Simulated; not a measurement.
# Li2SnAu, PBE: a self-consistent calculation at fixed positions

Program: an electronic-structure code (development build), plane waves with its own PAW datasets. The cell is a known structure type with other elements put in, then strained and with its atoms displaced. It was generated, and needn't be a real material.

## Input

Lengths are in Å, energies in eV and positions fractional. Keys for the starting density, mixing and convergence are left out.

```yaml
crystal:
  lattice:
    - [-0.002565, 3.236329, 3.261057]
    - [3.228452, 0.019648, 3.238844]
    - [3.219731, 3.205395, 0.028369]
  atoms:
    - { symbol: Li, position: [0.241317, 0.240717, 0.321631] }
    - { symbol: Li, position: [0.57589, 0.447965, 0.50027] }
    - { symbol: Sn, position: [0.972084, 0.008938, 0.953129] }
    - { symbol: Au, position: [0.883272, 0.660954, 0.724919] }
kpoints:
  mp_grid: { grid: [5, 5, 5], shift: [0.0, 0.5, 0.5] }
magnetization:
  spin_polarized: false
scf:
  occupations: { method: fermi_dirac }
  lower_state_search: "off"
hamiltonian:
  pseudopotentials: { kind: paw }
  xc: pbe
basis:
  ecutwfc: 420
```

## Result

- Free energy: -19583.9602 eV per cell, -4895.9901 eV per atom (its zero depends on the PAW datasets)
- Energy extrapolated to zero smearing: -19583.9423 eV per cell
- Valence electrons: 39
- k-points at the start of the run: 63
- Spin: not polarised

Electrons near each atom are the smooth valence density's integral over a sphere (radii in Å: Li 1.40, Sn 1.40, Au 1.40). The spheres may overlap, only waves up to 11 Å⁻¹ are summed, and the values aren't ionic charges.

| Atom | Electrons |
|---|---|
| Li 1 | 2.97 |
| Li 2 | 2.84 |
| Sn 3 | 12.51 |
| Au 4 | 18.04 |

Long-wave Fourier components of the smooth valence density, as the integral over the cell of the density times exp(-iG·r), in electrons:

| h k l | d, Å | Re | Im |
|---|---|---|---|
| 1 0 0 | 3.744 | 18.0 | 9.77 |
| 1 1 1 | 3.740 | 5.79 | -7.53 |
| 0 1 0 | 3.710 | 0.40 | 8.34 |
| 0 0 1 | 3.696 | 3.97 | 14.5 |
| 1 1 0 | 3.236 | -3.38 | 3.93 |
| 0 1 1 | 3.225 | -0.88 | -4.76 |
| 1 0 1 | 3.211 | -2.00 | 11.6 |
| 2 1 1 | 2.297 | 12.9 | -4.98 |
| 1 2 1 | 2.287 | 16.6 | 5.62 |
| 1 0 -1 | 2.282 | 13.5 | -7.87 |
| 1 -1 0 | 2.280 | 10.1 | -8.12 |
| 1 1 2 | 2.272 | 15.7 | 2.90 |
| 0 1 -1 | 2.261 | 16.3 | 2.52 |
| 2 2 1 | 1.958 | 5.22 | 7.76 |

This state isn't known to be the ground state.
